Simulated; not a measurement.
# Cs2Zr2Cu2Se6, a composed functional: a self-consistent calculation at fixed positions

Program: an electronic-structure code (development build), plane waves with its own PAW datasets. The cell matches entry 4320319 of the Crystallography Open Database, at 0.973 times its volume per atom.

## Input

Lengths are in Å, energies in eV and positions fractional. Keys for the starting density, mixing and convergence are left out.

```yaml
crystal:
  lattice:
    - [3.8678, 0.0, 0.0]
    - [1.9339, -7.849068, 0.0]
    - [0.0, 0.0, -10.122875]
  atoms:
    - { symbol: Cs, position: [0.74457, 0.51086, 0.75] }
    - { symbol: Cs, position: [0.25543, 0.48914, 0.25] }
    - { symbol: Zr, position: [0.0, 0.0, 0.0] }
    - { symbol: Zr, position: [0.0, 0.0, 0.5] }
    - { symbol: Cu, position: [0.46521, 0.06958, 0.75] }
    - { symbol: Cu, position: [0.53479, 0.93042, 0.25] }
    - { symbol: Se, position: [0.38538, 0.22924, 0.9511] }
    - { symbol: Se, position: [0.61462, 0.77076, 0.4511] }
    - { symbol: Se, position: [0.61462, 0.77076, 0.0489] }
    - { symbol: Se, position: [0.38538, 0.22924, 0.5489] }
    - { symbol: Se, position: [0.05833, 0.88334, 0.75] }
    - { symbol: Se, position: [0.94167, 0.11666, 0.25] }
kpoints:
  mp_grid: { grid: [5, 3, 2], shift: [0.0, 0.0, 0.0] }
magnetization:
  spin_polarized: false
scf:
  occupations: { method: fermi_dirac }
  lower_state_search: "off"
hamiltonian:
  pseudopotentials: { kind: paw }
  xc:
    exchange: { pbe: { weight: 1.0, kappa: 0.723, mu: 0.204 } }
    correlation: pbe
basis:
  ecutwfc: 420
```

## Result

- Free energy: -65662.1545 eV per cell, -5471.8462 eV per atom (its zero depends on the PAW datasets)
- Energy extrapolated to zero smearing: -65662.1383 eV per cell
- Valence electrons: 176
- k-points at the start of the run: 16
- Spin: not polarised

Electrons near each atom are the smooth valence density's integral over a sphere (radii in Å: Cs 1.40, Zr 1.40, Cu 1.40, Se 1.40). The spheres may overlap, only waves up to 11 Å⁻¹ are summed, and the values aren't ionic charges.

| Atom | Electrons |
|---|---|
| Cs 1 | 6.71 |
| Cs 2 | 6.71 |
| Zr 3 | 10.00 |
| Zr 4 | 10.00 |
| Cu 5 | 18.75 |
| Cu 6 | 18.75 |
| Se 7 | 15.17 |
| Se 8 | 15.17 |
| Se 9 | 15.17 |
| Se 10 | 15.17 |
| Se 11 | 15.25 |
| Se 12 | 15.25 |

Long-wave Fourier components of the smooth valence density, as its integral over the cell times exp(-iG·r), in electrons:

| h k l | d, Å | Re | Im |
|---|---|---|---|
| 0 1 0 | 7.849 | 69.3 | 0.00 |
| 0 1 1 | 6.203 | 12.1 | 0.00 |
| 0 1 -1 | 6.203 | -12.1 | 0.00 |
| 0 0 2 | 5.061 | -10.5 | 0.00 |
| 0 1 2 | 4.254 | -17.6 | 0.00 |
| 0 1 -2 | 4.254 | -17.6 | 0.00 |
| 0 2 0 | 3.925 | -1.59 | 0.00 |
| 1 0 0 | 3.756 | -30.9 | 0.00 |
| 1 1 0 | 3.756 | -30.9 | 0.00 |
| 0 2 1 | 3.659 | 4.70 | 0.00 |
| 0 2 -1 | 3.659 | -4.70 | 0.00 |
| 1 0 1 | 3.521 | 17.0 | 0.00 |
| 1 0 -1 | 3.521 | -17.0 | 0.00 |
| 1 1 1 | 3.521 | -17.0 | 0.00 |

This state isn't known to be the ground state.
